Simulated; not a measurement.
# Fe2Sb4, HSE06: a self-consistent calculation at fixed positions

Program: an electronic-structure code (development build), plane waves with its own PAW datasets. The cell matches entry 9012580 of the Crystallography Open Database, at 0.979 times its volume per atom.

## Input

Lengths are in Å, energies in eV and positions fractional. Keys for the starting density, mixing and convergence are left out.

```yaml
crystal:
  lattice:
    - [5.790804, 0.0, 0.0]
    - [0.0, 6.687103, 0.0]
    - [0.0, 0.0, 3.174279]
  atoms:
    - { symbol: Fe, position: [0.0, 0.0, 0.0], spin: 4.0 }
    - { symbol: Fe, position: [0.5, 0.5, 0.5], spin: -4.0 }
    - { symbol: Sb, position: [0.1885, 0.3561, 0.0], spin: 0.0 }
    - { symbol: Sb, position: [0.8115, 0.6439, 0.0], spin: 0.0 }
    - { symbol: Sb, position: [0.6885, 0.1439, 0.5], spin: 0.0 }
    - { symbol: Sb, position: [0.3115, 0.8561, 0.5], spin: 0.0 }
kpoints:
  mp_grid: { grid: [3, 3, 6], shift: [0, 0, 0] }
magnetization:
  spin_polarized: true
scf:
  occupations: { method: gaussian, width: 0.0259 }
hamiltonian:
  pseudopotentials: { kind: paw }
  xc: hse06
basis:
  ecutwfc: 420
```

## Result

- Free energy: -34912.4035 eV per cell, -5818.7339 eV per atom (its zero depends on the PAW datasets)
- Energy extrapolated to zero smearing: -34912.4035 eV per cell
- Valence electrons: 92
- k-points at the start of the run: 20
- Spin: collinear
- Total spin moment of the cell: about 0.0 μB

Electrons near each atom are the smooth valence density's integral over a sphere (radii in Å: Fe 1.40, Sb 1.40). The spheres may overlap, only waves up to 11 Å⁻¹ are summed, and the values aren't ionic charges. The spin moments are the program's own, from other spheres that don't overlap.

| Atom | Electrons | Spin moment, μB |
|---|---|---|
| Fe 1 | 15.80 | 2.56 |
| Fe 2 | 15.80 | -2.54 |
| Sb 3 | 13.20 | 0.04 |
| Sb 4 | 13.20 | 0.04 |
| Sb 5 | 13.20 | -0.03 |
| Sb 6 | 13.20 | -0.03 |

Long-wave Fourier components of the smooth valence density, as its integral over the cell times exp(-iG·r), in electrons:

| h k l | d, Å | Re | Im |
|---|---|---|---|
| 1 1 0 | 4.378 | 16.4 | 0.00 |
| 1 -1 0 | 4.378 | 16.4 | 0.00 |
| 0 2 0 | 3.344 | 15.2 | 0.00 |
| 1 2 0 | 2.896 | 30.9 | 0.00 |
| 1 -2 0 | 2.896 | -30.9 | 0.00 |
| 2 0 0 | 2.895 | -2.32 | 0.00 |
| 0 1 1 | 2.868 | 1.23 | 0.00 |
| 0 1 -1 | 2.868 | 1.23 | 0.00 |
| 1 0 1 | 2.784 | 34.5 | 0.00 |
| 1 0 -1 | 2.784 | 34.5 | 0.00 |
| 2 1 0 | 2.657 | -17.4 | 0.00 |
| 2 -1 0 | 2.657 | 17.4 | 0.00 |
| 1 1 1 | 2.570 | -22.4 | 0.00 |
| 1 1 -1 | 2.570 | -22.4 | 0.00 |

This state isn't known to be the ground state.
